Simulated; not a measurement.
# P2ZrH2O6, PBE: a self-consistent calculation at fixed positions

Program: an electronic-structure code (development build), plane waves with its own PAW datasets. The cell is disordered. It was generated, and needn't be a real material.

## Input

Lengths are in Å, energies in eV and positions fractional. Keys for the starting density, mixing and convergence are left out.

```yaml
crystal:
  lattice:
    - [4.642295, 0.535176, -0.191978]
    - [0.510015, 5.942995, 0.378365]
    - [0.35028, -0.857209, 5.272638]
  atoms:
    - { symbol: P, position: [0.858154, 0.05315, 0.61239] }
    - { symbol: P, position: [0.319841, 0.617106, 0.864279] }
    - { symbol: Zr, position: [0.36742, 0.127753, 0.083234] }
    - { symbol: H, position: [0.794272, 0.37196, 0.375346] }
    - { symbol: H, position: [0.499356, 0.492251, 0.501404] }
    - { symbol: O, position: [0.174066, 0.321076, 0.588541] }
    - { symbol: O, position: [0.807257, 0.372154, 0.924802] }
    - { symbol: O, position: [0.801667, 0.720364, 0.92078] }
    - { symbol: O, position: [0.082547, 0.783009, 0.271286] }
    - { symbol: O, position: [0.47622, 0.808322, 0.466737] }
    - { symbol: O, position: [0.888842, 0.626825, 0.540083] }
kpoints:
  mp_grid: { grid: [4, 3, 4], shift: [0.0, 0.5, 0.0] }
magnetization:
  spin_polarized: false
scf:
  occupations: { method: fermi_dirac }
  lower_state_search: "off"
hamiltonian:
  pseudopotentials: { kind: paw }
  xc: pbe
basis:
  ecutwfc: 420
```

## Result

- Free energy: -9106.6410 eV per cell, -827.8765 eV per atom (its zero depends on the PAW datasets)
- Energy extrapolated to zero smearing: -9106.5144 eV per cell
- Valence electrons: 60
- k-points at the start of the run: 26
- Spin: not polarised

Electrons near each atom are the smooth valence density's integral over a sphere (radii in Å: P 1.39, Zr 1.40, H 0.66, O 0.95). The spheres may overlap, only waves up to 11 Å⁻¹ are summed, and the values aren't ionic charges.

| Atom | Electrons |
|---|---|
| P 1 | 3.72 |
| P 2 | 3.73 |
| Zr 3 | 9.39 |
| H 4 | 0.44 |
| H 5 | 0.43 |
| O 6 | 5.32 |
| O 7 | 5.30 |
| O 8 | 5.27 |
| O 9 | 5.25 |
| O 10 | 5.25 |
| O 11 | 5.20 |

Long-wave Fourier components of the smooth valence density, as its integral over the cell times exp(-iG·r), in electrons:

| h k l | d, Å | Re | Im |
|---|---|---|---|
| 0 1 0 | 5.835 | -2.21 | 4.86 |
| 0 0 1 | 5.329 | -0.28 | 2.53 |
| 1 0 0 | 4.585 | 3.79 | -0.50 |
| 0 1 -1 | 4.134 | -1.15 | 1.35 |
| 1 1 0 | 4.010 | -12.3 | -3.16 |
| 0 1 1 | 3.762 | 4.80 | -13.2 |
| 1 0 1 | 3.519 | -10.2 | 5.11 |
| 1 0 -1 | 3.434 | 3.39 | -0.23 |
| 1 -1 0 | 3.303 | -0.95 | -8.34 |
| 1 1 -1 | 3.273 | -2.04 | 2.73 |
| 1 1 1 | 3.140 | 2.78 | -2.08 |
| 0 2 0 | 2.917 | -12.4 | -0.70 |
| 1 -1 1 | 2.901 | -7.50 | -6.77 |
| 1 -1 -1 | 2.722 | 6.19 | -12.3 |

This state isn't known to be the ground state.
